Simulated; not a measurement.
# C4O8, r2SCAN: a self-consistent calculation at fixed positions

Program: an electronic-structure code (development build), plane waves with its own PAW datasets. The cell is disordered. It was generated, and needn't be a real material.

## Input

Lengths are in Å, energies in eV and positions fractional. Keys for the starting density, mixing and convergence are left out.

```yaml
crystal:
  lattice:
    - [6.256816, 0.146449, 0.366492]
    - [0.718728, 5.809428, 0.474026]
    - [0.107105, 1.064366, 5.648788]
  atoms:
    - { symbol: C, position: [0.517924, 0.135077, 0.773878] }
    - { symbol: C, position: [0.199393, 0.218235, 0.111271] }
    - { symbol: C, position: [0.859592, 0.206688, 0.460002] }
    - { symbol: C, position: [0.149029, 0.817186, 0.452742] }
    - { symbol: O, position: [0.810732, 0.040368, 0.093907] }
    - { symbol: O, position: [0.042249, 0.645595, 0.112188] }
    - { symbol: O, position: [0.414296, 0.76516, 0.097703] }
    - { symbol: O, position: [0.219677, 0.370596, 0.487361] }
    - { symbol: O, position: [0.130595, 0.006934, 0.80131] }
    - { symbol: O, position: [0.810591, 0.775139, 0.750001] }
    - { symbol: O, position: [0.714074, 0.659359, 0.38452] }
    - { symbol: O, position: [0.457484, 0.589538, 0.744352] }
kpoints:
  mp_grid: { grid: [3, 3, 3], shift: [0.0, 0.5, 0.5] }
magnetization:
  spin_polarized: false
scf:
  occupations: { method: fermi_dirac, width: 0.0458 }
  lower_state_search: "off"
hamiltonian:
  pseudopotentials: { kind: paw }
  xc: r2scan
basis:
  ecutwfc: 500
```

## Result

- Free energy: -5484.6370 eV per cell, -457.0531 eV per atom (its zero depends on the PAW datasets)
- Energy extrapolated to zero smearing: -5484.5755 eV per cell
- Valence electrons: 64
- k-points at the start of the run: 14
- Spin: not polarised

Electrons near each atom are the smooth valence density's integral over a sphere (radii in Å: C 1.06, O 0.95). The spheres may overlap, only waves up to 11 Å⁻¹ are summed, and the values aren't ionic charges.

| Atom | Electrons |
|---|---|
| C 1 | 2.64 |
| C 2 | 2.66 |
| C 3 | 2.66 |
| C 4 | 2.63 |
| O 5 | 5.10 |
| O 6 | 5.05 |
| O 7 | 5.07 |
| O 8 | 5.12 |
| O 9 | 5.10 |
| O 10 | 5.07 |
| O 11 | 5.03 |
| O 12 | 5.07 |

Long-wave Fourier components of the smooth valence density, as its integral over the cell times exp(-iG·r), in electrons:

| h k l | d, Å | Re | Im |
|---|---|---|---|
| 1 0 0 | 6.193 | 4.73 | -2.37 |
| 0 1 0 | 5.612 | 2.23 | 11.5 |
| 0 0 1 | 5.539 | 2.03 | 1.73 |
| 0 1 1 | 4.572 | 8.68 | 7.69 |
| 1 1 0 | 4.467 | 0.46 | 0.92 |
| 1 0 1 | 4.219 | 1.19 | -5.58 |
| 1 0 -1 | 4.044 | -1.26 | 3.81 |
| 1 1 1 | 3.961 | 3.82 | 4.91 |
| 1 -1 0 | 3.906 | 10.9 | 5.84 |
| 0 1 -1 | 3.517 | 7.60 | 1.19 |
| 1 -1 -1 | 3.448 | -10.2 | -7.77 |
| 1 1 -1 | 3.136 | 3.72 | -1.34 |
| 2 0 0 | 3.096 | -5.62 | 0.40 |
| 1 -1 1 | 2.986 | -1.66 | 9.09 |

This state isn't known to be the ground state.
